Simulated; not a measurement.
# ScSi2, a composed functional: a self-consistent calculation at fixed positions

Program: an electronic-structure code (development build), plane waves with its own PAW datasets. The cell matches entry 1538810 of the Crystallography Open Database, at 1.050 times its volume per atom.

## Input

Lengths are in Å, energies in eV and positions fractional. Keys for the starting density, mixing and convergence are left out.

```yaml
crystal:
  lattice:
    - [3.71983583, 0.0, 0.0]
    - [-1.85991791, 3.2214693, 0.0]
    - [0.0, 0.0, 3.93326903]
  atoms:
    - { symbol: Sc, position: [0.0, 0.0, 0.0] }
    - { symbol: Si, position: [0.3333, 0.6667, 0.5] }
    - { symbol: Si, position: [0.6666, 0.3333, 0.5] }
kpoints:
  mp_grid: { grid: [4, 4, 3], shift: [0, 0, 0] }
magnetization:
  spin_polarized: false
scf:
  occupations: { method: fermi_dirac, width: 0.03 }
hamiltonian:
  pseudopotentials: { kind: paw }
  xc:
    exchange: pbe
    correlation: pbe
    exx: { coeff: 0.281, omega: 0.104 }
basis:
  ecutwfc: 420
```

## Result

The hybrid ran on the mesh above. Its free energy and density were then corrected to a 6×6×5 mesh, by adding the change that a PBE run showed between the two meshes.

- Free energy: -3409.2712 eV per cell, -1136.4237 eV per atom (its zero depends on the PAW datasets)
- Valence electrons: 19
- k-points at the start of the run: 14
- Spin: not polarised

Electrons near each atom are the smooth valence density's integral over a sphere (radii in Å: Sc 1.40, Si 1.40). The spheres may overlap, only waves up to 11 Å⁻¹ are summed, and the values aren't ionic charges.

| Atom | Electrons |
|---|---|
| Sc 1 | 9.55 |
| Si 2 | 4.14 |
| Si 3 | 4.14 |

Long-wave Fourier components of the smooth valence density, as its integral over the cell times exp(-iG·r), in electrons:

| h k l | d, Å | Re | Im |
|---|---|---|---|
| 0 0 1 | 3.933 | 3.76 | 0.00 |
| 1 0 0 | 3.221 | 5.31 | 0.00 |
| 1 -1 0 | 3.221 | 5.31 | 0.00 |
| 0 1 0 | 3.221 | 5.32 | 0.00 |
| 1 0 1 | 2.492 | 5.77 | 0.00 |
| 1 0 -1 | 2.492 | 5.77 | 0.00 |
| 1 -1 1 | 2.492 | 5.77 | 0.00 |
| 1 -1 -1 | 2.492 | 5.77 | 0.00 |
| 0 1 1 | 2.492 | 5.77 | 0.00 |
| 0 1 -1 | 2.492 | 5.77 | 0.00 |
| 0 0 2 | 1.967 | 4.00 | 0.00 |
| 2 -1 0 | 1.860 | 3.42 | 0.00 |
| 1 1 0 | 1.860 | 3.45 | 0.00 |
| 1 -2 0 | 1.860 | 3.45 | 0.00 |

This state isn't known to be the ground state.
